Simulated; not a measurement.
# Zr4Cr8, r2SCAN: a self-consistent calculation at fixed positions

Program: an electronic-structure code (development build), plane waves with its own PAW datasets. The cell is a slab in vacuum. It was generated, and needn't be a real material.

## Input

Lengths are in Å, energies in eV and positions fractional. Keys for the starting density, mixing and convergence are left out.

```yaml
crystal:
  lattice:
    - [5.185527, 0.0, 0.0]
    - [2.569932, 4.341411, 0.0]
    - [0.0, 0.0, 23.93967961]
  atoms:
    - { symbol: Zr, position: [0.069301, 0.050728, 0.35505906] }
    - { symbol: Zr, position: [0.35532, 0.380869, 0.53257342] }
    - { symbol: Zr, position: [0.383773, 0.390295, 0.40145922] }
    - { symbol: Zr, position: [0.677017, 0.70163, 0.57627494] }
    - { symbol: Cr, position: [0.872648, 0.88588, 0.46217877] }
    - { symbol: Cr, position: [0.166512, 0.209711, 0.64494095] }
    - { symbol: Cr, position: [0.361853, 0.90677, 0.46536041] }
    - { symbol: Cr, position: [0.678523, 0.20047, 0.64426829] }
    - { symbol: Cr, position: [0.719946, 0.719034, 0.37897077] }
    - { symbol: Cr, position: [0.026128, 0.05758, 0.55736271] }
    - { symbol: Cr, position: [0.868924, 0.387786, 0.46654257] }
    - { symbol: Cr, position: [0.169836, 0.711951, 0.64262162] }
kpoints:
  mp_grid: { grid: [4, 4, 1], shift: [0.0, 0.0, 0.0] }
magnetization:
  spin_polarized: false
scf:
  occupations: { method: fermi_dirac }
  lower_state_search: "off"
hamiltonian:
  pseudopotentials: { kind: paw }
  xc: r2scan
efield:
  axis: 3
  dipole_correction: true
basis:
  ecutwfc: 500
```

## Result

- Free energy: -43830.3951 eV per cell, -3652.5329 eV per atom (its zero depends on the PAW datasets)
- Energy extrapolated to zero smearing: -43830.1239 eV per cell
- Valence electrons: 160
- k-points at the start of the run: 10
- Spin: not polarised

Electrons near each atom are the smooth valence density's integral over a sphere (radii in Å: Zr 1.40, Cr 1.40). The spheres may overlap, only waves up to 11 Å⁻¹ are summed, and the values aren't ionic charges.

| Atom | Electrons |
|---|---|
| Zr 1 | 9.95 |
| Zr 2 | 10.03 |
| Zr 3 | 10.02 |
| Zr 4 | 10.01 |
| Cr 5 | 13.60 |
| Cr 6 | 13.35 |
| Cr 7 | 13.59 |
| Cr 8 | 13.31 |
| Cr 9 | 13.35 |
| Cr 10 | 13.57 |
| Cr 11 | 13.63 |
| Cr 12 | 13.38 |

Long-wave Fourier components of the smooth valence density, as the integral over the cell of the density times exp(-iG·r), in electrons:

| h k l | d, Å | Re | Im |
|---|---|---|---|
| 0 0 1 | 23.940 | -129 | 10.6 |
| 0 0 2 | 11.970 | 56.1 | -9.52 |
| 0 0 3 | 7.980 | 9.68 | -4.17 |
| 0 0 4 | 5.985 | -33.4 | 20.1 |
| 0 0 5 | 4.788 | 15.5 | -25.7 |
| 1 0 0 | 4.462 | 16.2 | -0.51 |
| 1 1 0 | 4.442 | 7.10 | -8.66 |
| 1 0 1 | 4.387 | -2.70 | 1.95 |
| 1 0 -1 | 4.387 | -21.9 | -5.11 |
| 1 1 1 | 4.367 | -11.9 | 18.0 |
| 1 1 -1 | 4.367 | 3.12 | -0.71 |
| 0 1 0 | 4.341 | 14.2 | -2.74 |
| 0 1 1 | 4.272 | 0.48 | 1.56 |
| 0 1 -1 | 4.272 | -22.7 | -0.85 |

This state isn't known to be the ground state. Spin polarisation was switched off, and a magnetic state may lie much lower.
